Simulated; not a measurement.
# Rh3Cr3As3, PBE: a self-consistent calculation at fixed positions

Program: an electronic-structure code (development build), plane waves with its own PAW datasets. The cell is a slab in vacuum. It was generated, and needn't be a real material.

## Input

Lengths are in Å, energies in eV and positions fractional. Keys for the starting density, mixing and convergence are left out.

```yaml
crystal:
  lattice:
    - [6.511449, 0.0, 0.0]
    - [-3.165376, 5.657204, 0.0]
    - [0.0, 0.0, 19.10553286]
  atoms:
    - { symbol: Rh, position: [0.252585, 0.002878, 0.4448973] }
    - { symbol: Rh, position: [0.719556, 0.717273, 0.45457235] }
    - { symbol: Rh, position: [0.009699, 0.240316, 0.45933335] }
    - { symbol: Cr, position: [0.581664, 0.987356, 0.5551027] }
    - { symbol: Cr, position: [0.397374, 0.402618, 0.54515111] }
    - { symbol: Cr, position: [0.01648, 0.552383, 0.55504651] }
    - { symbol: As, position: [0.031386, 0.020771, 0.5545134] }
    - { symbol: As, position: [0.316822, 0.639715, 0.46418826] }
    - { symbol: As, position: [0.665379, 0.320703, 0.45731035] }
kpoints:
  mp_grid: { grid: [3, 3, 1], shift: [0.0, 0.0, 0.0] }
magnetization:
  spin_polarized: false
scf:
  occupations: { method: fermi_dirac }
  lower_state_search: "off"
hamiltonian:
  pseudopotentials: { kind: paw }
  xc: pbe
efield:
  axis: 3
  dipole_correction: true
  amplitude: -0.186
basis:
  ecutwfc: 420
```

## Result

- Free energy: -43900.8390 eV per cell, -4877.8710 eV per atom (its zero depends on the PAW datasets)
- Energy extrapolated to zero smearing: -43900.4524 eV per cell
- Valence electrons: 138
- k-points at the start of the run: 5
- Spin: not polarised

Electrons near each atom are the smooth valence density's integral over a sphere (radii in Å: Rh 1.40, Cr 1.40, As 1.40). The spheres may overlap, only waves up to 11 Å⁻¹ are summed, and the values aren't ionic charges.

| Atom | Electrons |
|---|---|
| Rh 1 | 16.11 |
| Rh 2 | 16.16 |
| Rh 3 | 16.37 |
| Cr 4 | 12.82 |
| Cr 5 | 13.18 |
| Cr 6 | 12.90 |
| As 7 | 14.15 |
| As 8 | 14.40 |
| As 9 | 14.20 |

Long-wave Fourier components of the smooth valence density, as its integral over the cell times exp(-iG·r), in electrons:

| h k l | d, Å | Re | Im |
|---|---|---|---|
| 0 0 1 | 19.105 | -130 | -3.65 |
| 0 0 2 | 9.553 | 108 | 7.24 |
| 0 0 3 | 6.369 | -76.8 | -10.5 |
| 1 0 0 | 5.682 | 4.28 | -7.11 |
| 0 1 0 | 5.657 | 2.20 | -6.15 |
| 1 -1 0 | 5.604 | 6.74 | 4.26 |
| 1 0 1 | 5.447 | -3.27 | 8.90 |
| 1 0 -1 | 5.447 | -4.33 | 4.41 |
| 0 1 1 | 5.424 | -1.15 | 6.74 |
| 0 1 -1 | 5.424 | -1.66 | 5.09 |
| 1 -1 1 | 5.378 | -9.24 | -5.45 |
| 1 -1 -1 | 5.378 | -3.63 | -3.54 |
| 1 0 2 | 4.884 | 1.34 | -9.42 |
| 1 0 -2 | 4.884 | 3.59 | -1.38 |

This state isn't known to be the ground state.
